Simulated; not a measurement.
# B4Re12, PBE: a self-consistent calculation at fixed positions

Program: an electronic-structure code (development build), plane waves with its own PAW datasets. The cell is a slab in vacuum. It was generated, and needn't be a real material.

## Input

Lengths are in Å, energies in eV and positions fractional. Keys for the starting density, mixing and convergence are left out.

```yaml
crystal:
  lattice:
    - [2.860722, 0.0, 0.0]
    - [1.443158, 4.526785, 0.0]
    - [0.0, 0.0, 25.548311]
  atoms:
    - { symbol: B, position: [0.752067, 0.497903, 0.114744] }
    - { symbol: B, position: [0.769509, 0.47684, 0.40064] }
    - { symbol: B, position: [0.277414, 0.462303, 0.258431] }
    - { symbol: B, position: [0.293962, 0.423138, 0.544035] }
    - { symbol: Re, position: [0.422835, 0.137008, 0.115898] }
    - { symbol: Re, position: [0.438744, 0.107387, 0.399736] }
    - { symbol: Re, position: [0.583027, 0.826035, 0.256857] }
    - { symbol: Re, position: [0.58647, 0.789099, 0.543634] }
    - { symbol: Re, position: [0.148382, 0.708026, 0.168802] }
    - { symbol: Re, position: [0.156379, 0.685943, 0.455163] }
    - { symbol: Re, position: [0.878114, 0.266689, 0.025814] }
    - { symbol: Re, position: [0.88114, 0.238386, 0.312837] }
    - { symbol: Re, position: [0.863782, 0.250751, 0.203578] }
    - { symbol: Re, position: [0.894427, 0.221784, 0.488591] }
    - { symbol: Re, position: [0.127777, 0.728796, 0.062388] }
    - { symbol: Re, position: [0.174149, 0.690253, 0.347233] }
kpoints:
  mp_grid: { grid: [7, 4, 1], shift: [0.5, 0.0, 0.0] }
magnetization:
  spin_polarized: false
scf:
  occupations: { method: fermi_dirac, width: 0.0778 }
  lower_state_search: "off"
hamiltonian:
  pseudopotentials: { kind: paw }
  xc: pbe
basis:
  ecutwfc: 420
```

## Result

- Free energy: -131036.9390 eV per cell, -8189.8087 eV per atom (its zero depends on the PAW datasets)
- Energy extrapolated to zero smearing: -131036.8271 eV per cell
- Valence electrons: 192
- k-points at the start of the run: 15
- Spin: not polarised

Electrons near each atom are the smooth valence density's integral over a sphere (radii in Å: B 1.15, Re 1.40). The spheres may overlap, only waves up to 11 Å⁻¹ are summed, and the values aren't ionic charges.

| Atom | Electrons |
|---|---|
| B 1 | 3.52 |
| B 2 | 3.52 |
| B 3 | 3.48 |
| B 4 | 3.01 |
| Re 5 | 14.16 |
| Re 6 | 14.16 |
| Re 7 | 14.13 |
| Re 8 | 13.74 |
| Re 9 | 14.24 |
| Re 10 | 14.21 |
| Re 11 | 13.60 |
| Re 12 | 14.21 |
| Re 13 | 14.23 |
| Re 14 | 14.11 |
| Re 15 | 14.00 |
| Re 16 | 14.24 |

Long-wave Fourier components of the smooth valence density, as its integral over the cell times exp(-iG·r), in electrons:

| h k l | d, Å | Re | Im |
|---|---|---|---|
| 0 0 1 | 25.548 | -22.5 | -102 |
| 0 0 2 | 12.774 | 20.6 | -9.67 |
| 0 0 3 | 8.516 | -16.8 | -22.2 |
| 0 0 4 | 6.387 | 12.2 | -14.3 |
| 0 0 5 | 5.110 | -7.33 | -3.71 |
| 0 1 0 | 4.527 | 4.54 | 1.74 |
| 0 1 1 | 4.457 | -3.84 | -12.9 |
| 0 1 -1 | 4.457 | -0.38 | -6.17 |
| 0 1 2 | 4.267 | 2.88 | -1.27 |
| 0 1 -2 | 4.267 | -5.47 | -0.61 |
| 0 0 6 | 4.258 | 8.90 | -15.9 |
| 0 1 3 | 3.997 | -8.06 | -7.42 |
| 0 1 -3 | 3.997 | 4.11 | -5.69 |
| 0 1 4 | 3.693 | 3.10 | -3.91 |

This state isn't known to be the ground state.
